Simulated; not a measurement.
# S2LuTe, B3LYP: a self-consistent calculation at fixed positions

Program: an electronic-structure code (development build), plane waves with its own PAW datasets. The cell is a known structure type with other elements put in, at an estimated volume. It was generated, and needn't be a real material.

## Input

Lengths are in Å, energies in eV and positions fractional. Keys for the starting density, mixing and convergence are left out.

```yaml
crystal:
  lattice:
    - [3.935101, 0.0, 0.0]
    - [-1.96755, 3.407902, 0.0]
    - [0.0, -2.271931, 7.500963]
  atoms:
    - { symbol: S, position: [0.23179, 0.46358, 0.69537] }
    - { symbol: S, position: [0.76821, 0.53642, 0.30463] }
    - { symbol: Lu, position: [0.5, 0.0, 0.5] }
    - { symbol: Te, position: [0.0, 0.0, 0.0] }
kpoints:
  mp_grid: { grid: [3, 3, 1], shift: [0, 0, 0] }
magnetization:
  spin_polarized: false
scf:
  occupations: { method: fermi_dirac }
hamiltonian:
  pseudopotentials: { kind: paw }
  xc: b3lyp
basis:
  ecutwfc: 420
```

## Result

The hybrid ran on the mesh above. Its free energy and density were then corrected to a 5×6×3 mesh, by adding the change that a BLYP run showed between the two meshes.

- Free energy: -23556.1238 eV per cell, -5889.0309 eV per atom (its zero depends on the PAW datasets)
- Valence electrons: 53
- k-points at the start of the run: 4
- Spin: not polarised

Electrons near each atom are the smooth valence density's integral over a sphere (radii in Å: S 1.32, Lu 1.40, Te 1.40). The spheres may overlap, only waves up to 11 Å⁻¹ are summed, and the values aren't ionic charges.

| Atom | Electrons |
|---|---|
| S 1 | 5.38 |
| S 2 | 5.38 |
| Lu 3 | 22.83 |
| Te 4 | 13.75 |

Long-wave Fourier components of the smooth valence density, as its integral over the cell times exp(-iG·r), in electrons:

| h k l | d, Å | Re | Im |
|---|---|---|---|
| 0 0 1 | 7.501 | -12.3 | 0.00 |
| 0 0 2 | 3.751 | 24.7 | 0.00 |
| 0 1 -1 | 3.369 | -7.35 | 0.00 |
| 1 0 0 | 3.369 | -7.30 | 0.00 |
| 1 -1 0 | 3.369 | -7.29 | 0.00 |
| 0 1 0 | 3.262 | 21.9 | 0.00 |
| 1 -1 1 | 3.262 | 21.8 | 0.00 |
| 1 0 -1 | 3.262 | 21.8 | 0.00 |
| 0 1 -2 | 2.915 | 30.3 | 0.00 |
| 1 0 1 | 2.915 | 30.6 | 0.00 |
| 1 -1 -1 | 2.915 | 30.6 | 0.00 |
| 0 1 1 | 2.717 | -5.08 | 0.00 |
| 1 0 -2 | 2.717 | -5.25 | 0.00 |
| 1 -1 2 | 2.717 | -5.24 | 0.00 |

A later search on this cell and these settings reached a state 10 meV per atom lower, so the state above isn't the ground state.
